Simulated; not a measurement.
# Zn2Fe4O8, a composed functional: a self-consistent calculation at fixed positions

Program: an electronic-structure code (development build), plane waves with its own PAW datasets. The cell is a slab in vacuum. It was generated, and needn't be a real material.

## Input

Lengths are in Å, energies in eV and positions fractional. Keys for the starting density, mixing and convergence are left out.

```yaml
crystal:
  lattice:
    - [5.875788, 0.0, 0.0]
    - [-3.043197, -5.251266, 0.0]
    - [0.0, 0.0, 21.27227558]
  atoms:
    - { symbol: Zn, position: [0.727979, 0.206541, 0.54886335] }
    - { symbol: Zn, position: [0.404599, 0.544117, 0.60041887] }
    - { symbol: Fe, position: [0.74979, 0.702592, 0.45915158], spin: 4.49 }
    - { symbol: Fe, position: [0.23196, 0.691546, 0.45236798], spin: -4.49 }
    - { symbol: Fe, position: [0.281302, 0.244895, 0.46268803], spin: 4.49 }
    - { symbol: Fe, position: [0.015263, 0.852027, 0.57420135], spin: -4.49 }
    - { symbol: O, position: [0.111595, 0.376531, 0.40168339] }
    - { symbol: O, position: [0.89406, 0.031307, 0.50686298] }
    - { symbol: O, position: [0.567454, 0.883008, 0.40592406] }
    - { symbol: O, position: [0.140869, 0.906967, 0.41151986] }
    - { symbol: O, position: [0.600684, 0.441792, 0.39958113] }
    - { symbol: O, position: [0.382394, 0.02095, 0.50973197] }
    - { symbol: O, position: [0.399458, 0.534485, 0.51624284] }
    - { symbol: O, position: [0.899908, 0.530914, 0.51285471] }
kpoints:
  mp_grid: { grid: [4, 4, 1], shift: [0.5, 0.0, 0.0] }
magnetization:
  spin_polarized: true
scf:
  occupations: { method: fermi_dirac, width: 0.0249 }
  lower_state_search: "off"
hamiltonian:
  pseudopotentials: { kind: paw }
  xc: { exchange: rpbe, correlation: lda }
efield:
  axis: 3
  dipole_correction: true
basis:
  ecutwfc: 420
```

## Result

- Free energy: -29373.7064 eV per cell, -2098.1219 eV per atom (its zero depends on the PAW datasets)
- Valence electrons: 136
- Spin: collinear
- Total spin moment of the cell: about 0.3 μB

Electrons near each atom are the smooth valence density's integral over a sphere (radii in Å: Zn 1.40, Fe 1.40, O 0.95). The spheres may overlap, only waves up to 11 Å⁻¹ are summed, and the values aren't ionic charges. The spin moments are the program's own, from other spheres that don't overlap.

| Atom | Electrons | Spin moment, μB |
|---|---|---|
| Zn 1 | 11.65 | 0.00 |
| Zn 2 | 11.42 | 0.01 |
| Fe 3 | 15.80 | 2.74 |
| Fe 4 | 15.94 | -2.31 |
| Fe 5 | 15.78 | 2.87 |
| Fe 6 | 14.99 | -3.14 |
| O 7 | 5.41 | 0.09 |
| O 8 | 5.66 | -0.09 |
| O 9 | 5.37 | -0.33 |
| O 10 | 5.52 | -0.10 |
| O 11 | 5.44 | 0.46 |
| O 12 | 5.65 | -0.02 |
| O 13 | 5.77 | 0.14 |
| O 14 | 5.70 | -0.03 |

Long-wave Fourier components of the smooth valence density, as the integral over the cell of the density times exp(-iG·r), in electrons:

| h k l | d, Å | Re | Im |
|---|---|---|---|
| 0 0 1 | 21.272 | -124 | -6.56 |
| 0 0 2 | 10.636 | 93.6 | 11.8 |
| 0 0 3 | 7.091 | -53.8 | -14.8 |
| 0 0 4 | 5.318 | 16.6 | 15.3 |
| 0 1 0 | 5.251 | -7.86 | 17.8 |
| 1 -1 0 | 5.171 | 17.7 | -5.66 |
| 0 1 1 | 5.098 | 6.51 | -14.5 |
| 0 1 -1 | 5.098 | 5.81 | -16.9 |
| 1 0 0 | 5.084 | 1.06 | -12.9 |
| 1 -1 1 | 5.025 | -15.8 | 7.19 |
| 1 -1 -1 | 5.025 | -15.4 | 4.99 |
| 1 0 1 | 4.945 | -5.38 | 13.0 |
| 1 0 -1 | 4.945 | 1.86 | 9.42 |
| 0 1 2 | 4.709 | -3.83 | 7.15 |

A later search on this cell and these settings reached a state 5.7 meV per atom lower, so the state above isn't the ground state.
